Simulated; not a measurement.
# Sb2Cd2Br2S4, a composed functional: a self-consistent calculation at fixed positions

Program: an electronic-structure code (development build), plane waves with its own PAW datasets. The cell is strained, with displaced atoms. It was generated, and needn't be a real material.

## Input

Lengths are in Å, energies in eV and positions fractional. Keys for the starting density, mixing and convergence are left out.

```yaml
crystal:
  lattice:
    - [-0.026215, 3.896097, -0.066307]
    - [6.266418, -1.991188, -0.052749]
    - [0.309175, 0.16168, -9.603222]
  atoms:
    - { symbol: Sb, position: [0.281382, 0.566954, 0.308181] }
    - { symbol: Sb, position: [0.730695, 0.43439, 0.687288] }
    - { symbol: Cd, position: [0.99104, 0.007235, 0.000615] }
    - { symbol: Cd, position: [0.01425, 0.002383, 0.49662] }
    - { symbol: Br, position: [0.372474, 0.73386, 0.917426] }
    - { symbol: Br, position: [0.632847, 0.265402, 0.078606] }
    - { symbol: S, position: [0.359952, 0.724231, 0.55601] }
    - { symbol: S, position: [0.660846, 0.298389, 0.45657] }
    - { symbol: S, position: [0.93086, 0.822461, 0.255699] }
    - { symbol: S, position: [0.060314, 0.168809, 0.738592] }
kpoints:
  mp_grid: { grid: [5, 3, 2], shift: [0.5, 0.0, 0.0] }
magnetization:
  spin_polarized: false
scf:
  occupations: { method: fermi_dirac, width: 0.035 }
  lower_state_search: "off"
hamiltonian:
  pseudopotentials: { kind: paw }
  xc: { exchange: { rpw86: 0.53, b88: 0.47 }, correlation: pbesol }
basis:
  ecutwfc: 420
```

## Result

- Free energy: -38943.5699 eV per cell, -3894.3570 eV per atom (its zero depends on the PAW datasets)
- Energy extrapolated to zero smearing: -38943.5699 eV per cell
- Valence electrons: 108
- k-points at the start of the run: 16
- Spin: not polarised

Electrons near each atom are the smooth valence density's integral over a sphere (radii in Å: Sb 1.40, Cd 1.40, Br 1.40, S 1.32). The spheres may overlap, only waves up to 11 Å⁻¹ are summed, and the values aren't ionic charges.

| Atom | Electrons |
|---|---|
| Sb 1 | 12.94 |
| Sb 2 | 13.01 |
| Cd 3 | 18.71 |
| Cd 4 | 18.74 |
| Br 5 | 6.10 |
| Br 6 | 6.12 |
| S 7 | 5.34 |
| S 8 | 5.42 |
| S 9 | 5.39 |
| S 10 | 5.38 |

Long-wave Fourier components of the smooth valence density, as the integral over the cell of the density times exp(-iG·r), in electrons:

| h k l | d, Å | Re | Im |
|---|---|---|---|
| 0 0 1 | 9.594 | -10.2 | -0.05 |
| 0 1 0 | 6.247 | 13.5 | -0.68 |
| 0 1 1 | 5.349 | 18.5 | -0.43 |
| 0 1 -1 | 5.128 | -0.30 | -0.33 |
| 0 0 2 | 4.797 | 20.3 | -0.63 |
| 0 1 2 | 3.893 | 30.2 | -1.07 |
| 1 -1 0 | 3.734 | 20.7 | 0.65 |
| 0 1 -2 | 3.722 | 47.9 | -2.19 |
| 1 0 0 | 3.702 | 23.9 | 0.17 |
| 1 0 1 | 3.509 | -11.2 | 1.72 |
| 1 -1 1 | 3.502 | 10.6 | 1.73 |
| 1 -1 -1 | 3.457 | -7.85 | 3.92 |
| 1 0 -1 | 3.401 | 11.3 | 1.61 |
| 0 0 3 | 3.198 | 14.6 | 0.12 |

This state isn't known to be the ground state.
